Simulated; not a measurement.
# TlFNa2, ωPBEh: a self-consistent calculation at fixed positions

Program: an electronic-structure code (development build), plane waves with its own PAW datasets. The cell is a known structure type with other elements put in, at an estimated volume. It was generated, and needn't be a real material.

## Input

Lengths are in Å, energies in eV and positions fractional. Keys for the starting density, mixing and convergence are left out.

```yaml
crystal:
  lattice:
    - [1.918853, 3.323547, 0.0]
    - [-1.918853, 3.323547, 0.0]
    - [0.0, -2.215698, 6.81744]
  atoms:
    - { symbol: Tl, position: [0.5, 0.5, 0.5] }
    - { symbol: F, position: [0.0, 0.0, 0.0] }
    - { symbol: Na, position: [0.2624, 0.2624, 0.7872] }
    - { symbol: Na, position: [0.7376, 0.7376, 0.2128] }
kpoints:
  mp_grid: { grid: [3, 3, 2], shift: [0, 0, 0] }
magnetization:
  spin_polarized: false
scf:
  occupations: { method: cold, width: 0.0714 }
hamiltonian:
  pseudopotentials: { kind: paw }
  xc: wpbeh
basis:
  ecutwfc: 420
```

## Result

The hybrid ran on the mesh above. Its free energy and density were then corrected to a 6×6×3 mesh, by adding the change that a PBE run showed between the two meshes.

- Free energy: -15219.7018 eV per cell, -3804.9255 eV per atom (its zero depends on the PAW datasets)
- Valence electrons: 38
- k-points at the start of the run: 8
- Spin: not polarised

Electrons near each atom are the smooth valence density's integral over a sphere (radii in Å: Tl 1.40, F 0.96, Na 1.40). The spheres may overlap, only waves up to 11 Å⁻¹ are summed, and the values aren't ionic charges.

| Atom | Electrons |
|---|---|
| Tl 1 | 11.31 |
| F 2 | 6.68 |
| Na 3 | 8.28 |
| Na 4 | 8.28 |

Long-wave Fourier components of the smooth valence density, as its integral over the cell times exp(-iG·r), in electrons:

| h k l | d, Å | Re | Im |
|---|---|---|---|
| 0 0 1 | 6.817 | -0.79 | 0.00 |
| 0 0 2 | 3.409 | 1.42 | 0.00 |
| 1 1 -1 | 3.280 | -2.68 | 0.00 |
| 0 1 0 | 3.280 | -2.64 | 0.00 |
| 1 0 0 | 3.280 | -2.64 | 0.00 |
| 1 1 0 | 3.161 | -0.41 | 0.00 |
| 0 1 -1 | 3.161 | -0.42 | 0.00 |
| 1 0 -1 | 3.161 | -0.42 | 0.00 |
| 1 1 -2 | 2.787 | 24.0 | 0.00 |
| 0 1 1 | 2.787 | 23.9 | 0.00 |
| 1 0 1 | 2.787 | 23.9 | 0.00 |
| 1 1 1 | 2.579 | -5.42 | 0.00 |
| 0 1 -2 | 2.579 | -5.43 | 0.00 |
| 1 0 -2 | 2.579 | -5.43 | 0.00 |

This state isn't known to be the ground state.
